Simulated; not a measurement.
# Li3BrPb, r2SCAN: a self-consistent calculation at fixed positions

Program: an electronic-structure code (development build), plane waves with its own PAW datasets. The cell is a known structure type with other elements put in, at an estimated volume. It was generated, and needn't be a real material.

## Input

Lengths are in Å, energies in eV and positions fractional. Keys for the starting density, mixing and convergence are left out.

```yaml
crystal:
  lattice:
    - [4.488718, 0.0, 0.0]
    - [0.0, 4.488718, 0.0]
    - [0.0, 0.0, 4.488718]
  atoms:
    - { symbol: Li, position: [0.5, 0.0, 0.0] }
    - { symbol: Li, position: [0.0, 0.5, 0.0] }
    - { symbol: Li, position: [0.0, 0.0, 0.5] }
    - { symbol: Br, position: [0.5, 0.5, 0.5] }
    - { symbol: Pb, position: [0.0, 0.0, 0.0] }
kpoints:
  mp_grid: { grid: [4, 4, 4], shift: [0.5, 0.5, 0.5] }
magnetization:
  spin_polarized: false
scf:
  occupations: { method: methfessel_paxton, width: 0.1635 }
  lower_state_search: "off"
hamiltonian:
  pseudopotentials: { kind: paw }
  xc: r2scan
basis:
  ecutwfc: 500
```

## Result

- Free energy: -15327.2334 eV per cell, -3065.4467 eV per atom (its zero depends on the PAW datasets)
- Energy extrapolated to zero smearing: -15327.2216 eV per cell
- Valence electrons: 30
- k-points at the start of the run: 4
- Spin: not polarised

Electrons near each atom are the smooth valence density's integral over a sphere (radii in Å: Li 1.40, Br 1.40, Pb 1.40). The spheres may overlap, only waves up to 11 Å⁻¹ are summed, and the values aren't ionic charges.

| Atom | Electrons |
|---|---|
| Li 1 | 3.29 |
| Li 2 | 3.29 |
| Li 3 | 3.29 |
| Br 4 | 6.00 |
| Pb 5 | 12.60 |

Long-wave Fourier components of the smooth valence density, as its integral over the cell times exp(-iG·r), in electrons:

| h k l | d, Å | Re | Im |
|---|---|---|---|
| 0 0 1 | 4.489 | 7.97 | 0.00 |
| 0 1 0 | 4.489 | 7.97 | 0.00 |
| 1 0 0 | 4.489 | 7.97 | 0.00 |
| 0 1 1 | 3.174 | 9.28 | 0.00 |
| 0 1 -1 | 3.174 | 9.28 | 0.00 |
| 1 0 1 | 3.174 | 9.28 | 0.00 |
| 1 0 -1 | 3.174 | 9.28 | 0.00 |
| 1 1 0 | 3.174 | 9.28 | 0.00 |
| 1 -1 0 | 3.174 | 9.28 | 0.00 |
| 1 1 1 | 2.592 | -0.86 | 0.00 |
| 1 1 -1 | 2.592 | -0.86 | 0.00 |
| 1 -1 1 | 2.592 | -0.86 | 0.00 |
| 1 -1 -1 | 2.592 | -0.86 | 0.00 |
| 0 0 2 | 2.244 | 11.0 | 0.00 |

This state isn't known to be the ground state.
